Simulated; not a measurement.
# Ga2Se4P, BLYP: a self-consistent calculation at fixed positions

Program: an electronic-structure code (development build), plane waves with its own PAW datasets. The cell is a slab in vacuum. It was generated, and needn't be a real material.

## Input

Lengths are in Å, energies in eV and positions fractional. Keys for the starting density, mixing and convergence are left out.

```yaml
crystal:
  lattice:
    - [5.705663, 0.0, 0.0]
    - [2.820882, -6.174466, 0.0]
    - [0.0, 0.0, 20.58915957]
  atoms:
    - { symbol: Ga, position: [0.667256, 0.728686, 0.49800593] }
    - { symbol: Se, position: [0.205401, 0.042234, 0.52573904] }
    - { symbol: Se, position: [0.596608, 0.416061, 0.47188704] }
    - { symbol: Se, position: [0.86788, 0.812327, 0.41283861] }
    - { symbol: Se, position: [0.909965, 0.625696, 0.58716139] }
    - { symbol: Ga, position: [0.33261, 0.365799, 0.56439437] }
    - { symbol: P, position: [0.893494, 0.126138, 0.43696598] }
kpoints:
  mp_grid: { grid: [4, 3, 1], shift: [0.5, 0.5, 0.0] }
magnetization:
  spin_polarized: false
scf:
  occupations: { method: methfessel_paxton, width: 0.1626 }
  lower_state_search: "off"
hamiltonian:
  pseudopotentials: { kind: paw }
  xc: blyp
efield:
  axis: 3
  dipole_correction: true
basis:
  ecutwfc: 420
```

## Result

- Free energy: -30266.4988 eV per cell, -4323.7855 eV per atom (its zero depends on the PAW datasets)
- Energy extrapolated to zero smearing: -30266.4948 eV per cell
- Valence electrons: 95
- k-points at the start of the run: 6
- Spin: not polarised

Electrons near each atom are the smooth valence density's integral over a sphere (radii in Å: Ga 1.40, Se 1.40, P 1.39). The spheres may overlap, only waves up to 11 Å⁻¹ are summed, and the values aren't ionic charges.

| Atom | Electrons |
|---|---|
| Ga 1 | 12.32 |
| Se 2 | 14.91 |
| Se 3 | 15.27 |
| Se 4 | 15.11 |
| Se 5 | 15.13 |
| Ga 6 | 11.85 |
| P 7 | 4.68 |

Long-wave Fourier components of the smooth valence density, as its integral over the cell times exp(-iG·r), in electrons:

| h k l | d, Å | Re | Im |
|---|---|---|---|
| 0 0 1 | 20.589 | -87.4 | 2.80 |
| 0 0 2 | 10.295 | 67.2 | -5.09 |
| 0 0 3 | 6.863 | -40.9 | 6.43 |
| 0 1 0 | 6.175 | -9.71 | 12.7 |
| 0 1 1 | 5.914 | 11.9 | -18.0 |
| 0 1 -1 | 5.914 | 5.22 | -2.53 |
| 0 1 2 | 5.295 | -11.4 | 16.2 |
| 0 1 -2 | 5.295 | 0.33 | -8.18 |
| 1 0 0 | 5.190 | 5.30 | 14.4 |
| 1 1 0 | 5.169 | -14.5 | 4.02 |
| 0 0 4 | 5.147 | 15.9 | -6.62 |
| 1 0 1 | 5.032 | 7.04 | -11.5 |
| 1 0 -1 | 5.032 | -12.1 | -13.1 |
| 1 1 1 | 5.014 | 14.3 | -9.97 |

This state isn't known to be the ground state.
